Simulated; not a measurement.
# LaNiF6, r2SCAN: a self-consistent calculation at fixed positions

Program: an electronic-structure code (development build), plane waves with its own PAW datasets. The cell is a known structure type with other elements put in, at an estimated volume. It was generated, and needn't be a real material.

## Input

Lengths are in Å, energies in eV and positions fractional. Keys for the starting density, mixing and convergence are left out.

```yaml
crystal:
  lattice:
    - [3.573241, 2.063014, 2.241403]
    - [-3.573241, 2.063014, 2.241403]
    - [0.0, -4.126027, 2.241403]
  atoms:
    - { symbol: La, position: [0.5, 0.5, 0.5] }
    - { symbol: Ni, position: [0.0, 0.0, 0.0] }
    - { symbol: F, position: [0.276, 0.916, 0.276] }
    - { symbol: F, position: [0.276, 0.276, 0.916] }
    - { symbol: F, position: [0.916, 0.276, 0.276] }
    - { symbol: F, position: [0.724, 0.084, 0.724] }
    - { symbol: F, position: [0.084, 0.724, 0.724] }
    - { symbol: F, position: [0.724, 0.724, 0.084] }
kpoints:
  mp_grid: { grid: [4, 4, 4], shift: [0.0, 0.0, 0.0] }
magnetization:
  spin_polarized: false
scf:
  occupations: { method: fermi_dirac }
  lower_state_search: "off"
hamiltonian:
  pseudopotentials: { kind: paw }
  xc: r2scan
basis:
  ecutwfc: 500
```

## Result

- Free energy: -16975.6020 eV per cell, -2121.9502 eV per atom (its zero depends on the PAW datasets)
- Energy extrapolated to zero smearing: -16975.5083 eV per cell
- Valence electrons: 71
- k-points at the start of the run: 13
- Spin: not polarised

Electrons near each atom are the smooth valence density's integral over a sphere (radii in Å: La 1.40, Ni 1.38, F 0.96). The spheres may overlap, only waves up to 11 Å⁻¹ are summed, and the values aren't ionic charges.

| Atom | Electrons |
|---|---|
| La 1 | 7.89 |
| Ni 2 | 19.36 |
| F 3 | 6.75 |
| F 4 | 6.75 |
| F 5 | 6.75 |
| F 6 | 6.75 |
| F 7 | 6.75 |
| F 8 | 6.75 |

Long-wave Fourier components of the smooth valence density, as its integral over the cell times exp(-iG·r), in electrons:

| h k l | d, Å | Re | Im |
|---|---|---|---|
| 0 0 1 | 4.554 | 15.8 | 0.00 |
| 0 1 0 | 4.554 | 15.8 | 0.00 |
| 1 0 0 | 4.554 | 15.8 | 0.00 |
| 0 1 -1 | 3.573 | 16.0 | 0.00 |
| 1 0 -1 | 3.573 | 16.0 | 0.00 |
| 1 -1 0 | 3.573 | 16.0 | 0.00 |
| 0 1 1 | 2.954 | 14.5 | 0.00 |
| 1 0 1 | 2.954 | 14.5 | 0.00 |
| 1 1 0 | 2.954 | 14.5 | 0.00 |
| 1 1 -1 | 2.811 | 20.7 | 0.00 |
| 1 -1 1 | 2.811 | 20.7 | 0.00 |
| 1 -1 -1 | 2.811 | 20.7 | 0.00 |
| 0 0 2 | 2.277 | 0.98 | 0.00 |
| 0 2 0 | 2.277 | 0.98 | 0.00 |

This state isn't known to be the ground state.
